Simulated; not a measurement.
# Pb2Ca3Zn2P4, PBE: a self-consistent calculation at fixed positions

Program: an electronic-structure code (development build), plane waves with its own PAW datasets. The cell is a known structure type with other elements put in, then strained and with its atoms displaced. It was generated, and needn't be a real material.

## Input

Lengths are in Å, energies in eV and positions fractional. Keys for the starting density, mixing and convergence are left out.

```yaml
crystal:
  lattice:
    - [4.245215, -0.05669, 0.013361]
    - [-2.171702, 3.761099, -0.032254]
    - [0.048369, -0.106906, 15.36416]
  atoms:
    - { symbol: Pb, position: [0.291743, 0.628321, 0.139096] }
    - { symbol: Pb, position: [0.709432, 0.32255, 0.871146] }
    - { symbol: Ca, position: [0.962992, 0.956619, 0.988408] }
    - { symbol: Zn, position: [0.388079, 0.719326, 0.565234] }
    - { symbol: Zn, position: [0.62209, 0.310958, 0.42082] }
    - { symbol: P, position: [0.278219, 0.653869, 0.877017] }
    - { symbol: P, position: [0.68443, 0.342034, 0.138803] }
    - { symbol: Ca, position: [0.073697, 0.038915, 0.279672] }
    - { symbol: Ca, position: [0.989961, 0.958147, 0.708537] }
    - { symbol: P, position: [0.321623, 0.62418, 0.402338] }
    - { symbol: P, position: [0.721199, 0.349838, 0.617725] }
kpoints:
  mp_grid: { grid: [5, 5, 2], shift: [0.0, 0.0, 0.0] }
magnetization:
  spin_polarized: false
scf:
  occupations: { method: fermi_dirac }
  lower_state_search: "off"
hamiltonian:
  pseudopotentials: { kind: paw }
  xc: pbe
basis:
  ecutwfc: 420
```

## Result

- Free energy: -38923.5853 eV per cell, -3538.5078 eV per atom (its zero depends on the PAW datasets)
- Energy extrapolated to zero smearing: -38923.5047 eV per cell
- Valence electrons: 102
- k-points at the start of the run: 26
- Spin: not polarised

Electrons near each atom are the smooth valence density's integral over a sphere (radii in Å: Pb 1.40, Ca 1.40, Zn 1.40, P 1.39). The spheres may overlap, only waves up to 11 Å⁻¹ are summed, and the values aren't ionic charges.

| Atom | Electrons |
|---|---|
| Pb 1 | 12.50 |
| Pb 2 | 12.63 |
| Ca 3 | 8.57 |
| Zn 4 | 11.18 |
| Zn 5 | 11.24 |
| P 6 | 5.09 |
| P 7 | 4.85 |
| Ca 8 | 8.46 |
| Ca 9 | 8.49 |
| P 10 | 4.54 |
| P 11 | 4.50 |

Long-wave Fourier components of the smooth valence density, as its integral over the cell times exp(-iG·r), in electrons:

| h k l | d, Å | Re | Im |
|---|---|---|---|
| 0 0 1 | 15.363 | 1.36 | -0.81 |
| 0 0 2 | 7.681 | 5.03 | 1.33 |
| 0 0 3 | 5.121 | -7.25 | 4.24 |
| 0 0 4 | 3.841 | -17.9 | 7.07 |
| 1 -1 0 | 3.732 | -6.34 | -1.43 |
| 0 1 0 | 3.732 | -3.04 | 0.45 |
| 1 0 0 | 3.648 | -2.91 | -0.50 |
| 0 1 -1 | 3.638 | 2.93 | -3.57 |
| 1 -1 1 | 3.636 | 5.48 | -1.39 |
| 1 -1 -1 | 3.616 | 0.46 | 2.66 |
| 0 1 1 | 3.615 | 1.22 | 2.88 |
| 1 0 -1 | 3.550 | 23.0 | -0.44 |
| 1 0 1 | 3.548 | 2.76 | 4.17 |
| 0 1 -2 | 3.375 | -27.9 | 2.90 |

This state isn't known to be the ground state.
